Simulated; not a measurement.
# P2Sr2Ag2, PBE: a self-consistent calculation at fixed positions

Program: an electronic-structure code (development build), plane waves with its own PAW datasets. The cell is strained, with displaced atoms. It was generated, and needn't be a real material.

## Input

Lengths are in Å, energies in eV and positions fractional. Keys for the starting density, mixing and convergence are left out.

```yaml
crystal:
  lattice:
    - [4.350591, 0.022401, -0.001569]
    - [-2.155896, 3.672542, -0.002299]
    - [-0.002928, -0.006645, 8.05456]
  atoms:
    - { symbol: P, position: [0.334648, 0.669437, 0.250722] }
    - { symbol: P, position: [0.667676, 0.340248, 0.748291] }
    - { symbol: Sr, position: [0.974683, 0.991084, 0.992933] }
    - { symbol: Sr, position: [0.021501, 0.027625, 0.495091] }
    - { symbol: Ag, position: [0.350902, 0.6632, 0.752027] }
    - { symbol: Ag, position: [0.662619, 0.334669, 0.241551] }
kpoints:
  mp_grid: { grid: [5, 5, 3], shift: [0.0, 0.5, 0.0] }
magnetization:
  spin_polarized: false
scf:
  occupations: { method: fermi_dirac }
  lower_state_search: "off"
hamiltonian:
  pseudopotentials: { kind: paw }
  xc: pbe
basis:
  ecutwfc: 420
```

## Result

- Free energy: -23785.2326 eV per cell, -3964.2054 eV per atom (its zero depends on the PAW datasets)
- Energy extrapolated to zero smearing: -23785.2310 eV per cell
- Valence electrons: 68
- k-points at the start of the run: 38
- Spin: not polarised

Electrons near each atom are the smooth valence density's integral over a sphere (radii in Å: P 1.39, Sr 1.40, Ag 1.40). The spheres may overlap, only waves up to 11 Å⁻¹ are summed, and the values aren't ionic charges.

| Atom | Electrons |
|---|---|
| P 1 | 4.65 |
| P 2 | 4.67 |
| Sr 3 | 8.11 |
| Sr 4 | 8.10 |
| Ag 5 | 18.31 |
| Ag 6 | 18.30 |

Long-wave Fourier components of the smooth valence density, as the integral over the cell of the density times exp(-iG·r), in electrons:

| h k l | d, Å | Re | Im |
|---|---|---|---|
| 0 0 1 | 8.055 | 1.10 | 0.14 |
| 0 0 2 | 4.027 | -23.3 | -0.30 |
| 1 0 0 | 3.763 | -7.32 | 0.85 |
| 1 -1 0 | 3.729 | -3.35 | 1.37 |
| 0 1 0 | 3.684 | -6.04 | -0.69 |
| 1 0 -1 | 3.411 | -19.1 | 2.92 |
| 1 0 1 | 3.408 | 18.1 | 1.16 |
| 1 -1 1 | 3.384 | -21.0 | 1.25 |
| 1 -1 -1 | 3.384 | 20.2 | -1.50 |
| 0 1 -1 | 3.352 | 19.0 | 0.95 |
| 0 1 1 | 3.348 | -19.8 | 0.52 |
| 1 0 -2 | 2.752 | 21.4 | -1.53 |
| 1 0 2 | 2.748 | 24.0 | 0.68 |
| 1 -1 2 | 2.736 | 18.1 | 1.15 |

This state isn't known to be the ground state.
